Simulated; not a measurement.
# Nd2O4Ni2, PBEsol with spin-orbit coupling: a self-consistent calculation at fixed positions

Program: an electronic-structure code (development build), plane waves with its own PAW datasets. The cell matches entry 1533724 of the Crystallography Open Database, at 0.974 times its volume per atom.

## Input

Lengths are in Å, energies in eV and positions fractional. Keys for the starting density, mixing and convergence are left out.

```yaml
crystal:
  lattice:
    - [3.886076, 3.886076, 0.0]
    - [0.0, 3.886076, 3.251943]
    - [3.886076, 0.0, 3.251943]
  atoms:
    - { symbol: Nd, position: [0.25, 0.25, 0.25], spin: 3, spin_axis: [0.70711, 0.70711, 0.0] }
    - { symbol: Nd, position: [0.75, 0.75, 0.75], spin: 3, spin_axis: [0.70711, 0.70711, 0.0] }
    - { symbol: O, position: [0.25, 0.75, 0.25] }
    - { symbol: O, position: [0.75, 0.25, 0.75] }
    - { symbol: O, position: [0.25, 0.25, 0.75] }
    - { symbol: O, position: [0.75, 0.75, 0.25] }
    - { symbol: Ni, position: [0.0, 0.0, 0.0], spin: 2, spin_axis: [0.70711, 0.70711, 0.0] }
    - { symbol: Ni, position: [0.5, 0.5, 0.5], spin: 2, spin_axis: [0.70711, 0.70711, 0.0] }
kpoints:
  mp_grid: { grid: [4, 4, 4], shift: [0.0, 0.0, 0.0] }
magnetization:
  noncollinear: true
  spin_orbit: true
scf:
  occupations: { method: fermi_dirac, width: 0.0165 }
hamiltonian:
  pseudopotentials: { kind: paw_fr }
  xc: pbesol
basis:
  ecutwfc: 420
```

## Result

- Free energy: -28346.3483 eV per cell, -3543.2935 eV per atom (its zero depends on the PAW datasets)
- Energy extrapolated to zero smearing: -28346.3456 eV per cell
- Valence electrons: 88
- k-points at the start of the run: 64 (the crystal's symmetry wasn't imposed)
- Spin: spinor wavefunctions
- Total spin moment of the cell: about (4.3, 4.3, 0.0) μB

Electrons near each atom are the smooth valence density's integral over a sphere (radii in Å: Nd 1.40, O 0.95, Ni 1.38). The spheres may overlap, only waves up to 11 Å⁻¹ are summed, and the values aren't ionic charges. The spin moments are the program's own, under a smooth weight round each atom that overlaps its neighbours', so an atom can show some of a neighbour's spin and they needn't add up to the total.

| Atom | Electrons | Spin moment (x, y, z), μB |
|---|---|---|
| Nd 1 | 11.62 | 2.00, 2.00, 0.00 |
| Nd 2 | 11.62 | 2.00, 2.00, 0.00 |
| O 3 | 5.70 | 0.01, 0.01, 0.00 |
| O 4 | 5.70 | 0.01, 0.01, 0.00 |
| O 5 | 5.70 | 0.01, 0.01, 0.00 |
| O 6 | 5.70 | 0.01, 0.01, 0.00 |
| Ni 7 | 18.21 | 0.28, 0.29, 0.00 |
| Ni 8 | 18.20 | -0.33, -0.34, 0.00 |

Long-wave Fourier components of the smooth valence density, as its integral over the cell times exp(-iG·r), in electrons:

| h k l | d, Å | Re | Im |
|---|---|---|---|
| 1 0 1 | 3.886 | 12.9 | 0.00 |
| 1 1 0 | 3.886 | 12.9 | 0.00 |
| 0 1 1 | 3.252 | 32.2 | 0.00 |
| 0 1 -1 | 2.748 | 21.0 | 0.00 |
| 2 1 1 | 2.748 | 21.0 | 0.00 |
| 1 0 -1 | 2.494 | 34.5 | 0.00 |
| 1 1 2 | 2.494 | 34.5 | 0.00 |
| 1 2 1 | 2.494 | 34.5 | 0.00 |
| 1 -1 0 | 2.494 | 34.5 | 0.00 |
| 0 0 2 | 2.099 | 1.82 | 0.00 |
| 0 2 0 | 2.099 | 1.85 | 0.00 |
| 2 0 0 | 2.099 | 1.82 | 0.00 |
| 2 2 2 | 2.099 | 1.82 | 0.00 |
| 2 0 2 | 1.943 | 38.0 | 0.00 |

This state isn't known to be the ground state. An open f shell has many self-consistent states, and a run often ends in a higher one.
